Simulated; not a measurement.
# Se4La2Rb2S, r2SCAN: a self-consistent calculation at fixed positions

Program: an electronic-structure code (development build), plane waves with its own PAW datasets. The cell is a crystal's, with a point defect. It was generated, and needn't be a real material.

## Input

Lengths are in Å, energies in eV and positions fractional. Keys for the starting density, mixing and convergence are left out.

```yaml
crystal:
  lattice:
    - [6.935244, 4.02565, -0.000446]
    - [-2.319509, 4.039093, -0.046999]
    - [0.045394, -2.763308, 8.09186]
  atoms:
    - { symbol: Se, position: [0.117414, 0.315289, 0.686772] }
    - { symbol: Se, position: [0.632501, 0.848246, 0.711114] }
    - { symbol: Se, position: [0.390704, 0.133497, 0.280012] }
    - { symbol: Se, position: [0.907692, 0.650442, 0.304189] }
    - { symbol: La, position: [0.247751, 0.754907, 0.487915] }
    - { symbol: La, position: [0.742474, 0.217841, 0.48719] }
    - { symbol: Rb, position: [0.033274, 0.985011, 0.012696] }
    - { symbol: Rb, position: [0.508065, 0.505518, 0.005989] }
    - { symbol: S, position: [0.550066, 0.683617, 0.402059] }
kpoints:
  mp_grid: { grid: [3, 4, 3], shift: [0.0, 0.0, 0.5] }
magnetization:
  spin_polarized: false
scf:
  occupations: { method: fermi_dirac, width: 0.1359 }
  lower_state_search: "off"
hamiltonian:
  pseudopotentials: { kind: paw }
  xc: r2scan
basis:
  ecutwfc: 500
```

## Result

- Free energy: -41917.8947 eV per cell, -4657.5439 eV per atom (its zero depends on the PAW datasets)
- Energy extrapolated to zero smearing: -41917.8418 eV per cell
- Valence electrons: 110
- k-points at the start of the run: 19
- Spin: not polarised

Electrons near each atom are the smooth valence density's integral over a sphere (radii in Å: Se 1.40, La 1.40, Rb 1.40, S 1.32). The spheres may overlap, only waves up to 11 Å⁻¹ are summed, and the values aren't ionic charges.

| Atom | Electrons |
|---|---|
| Se 1 | 15.05 |
| Se 2 | 14.99 |
| Se 3 | 15.07 |
| Se 4 | 15.10 |
| La 5 | 8.18 |
| La 6 | 8.16 |
| Rb 7 | 7.46 |
| Rb 8 | 7.46 |
| S 9 | 5.46 |

Long-wave Fourier components of the smooth valence density, as its integral over the cell times exp(-iG·r), in electrons:

| h k l | d, Å | Re | Im |
|---|---|---|---|
| 0 0 1 | 8.067 | -24.7 | -6.00 |
| 1 0 0 | 7.911 | -3.40 | 0.05 |
| 1 0 -1 | 6.176 | 2.22 | -4.63 |
| 1 0 1 | 5.237 | -1.93 | 0.36 |
| 0 1 -1 | 4.499 | -2.64 | -3.91 |
| 0 1 0 | 4.450 | 3.23 | 4.22 |
| 0 0 2 | 4.034 | -18.3 | 1.81 |
| 1 1 -1 | 3.992 | 2.81 | 2.20 |
| 2 0 0 | 3.955 | 9.75 | -6.87 |
| 1 -1 0 | 3.953 | 7.50 | 0.62 |
| 1 0 -2 | 3.858 | 4.61 | 2.79 |
| 1 -1 1 | 3.834 | -27.8 | 0.78 |
| 1 1 0 | 3.808 | -26.0 | -3.66 |
| 2 0 -1 | 3.806 | -28.4 | 10.0 |

This state isn't known to be the ground state.
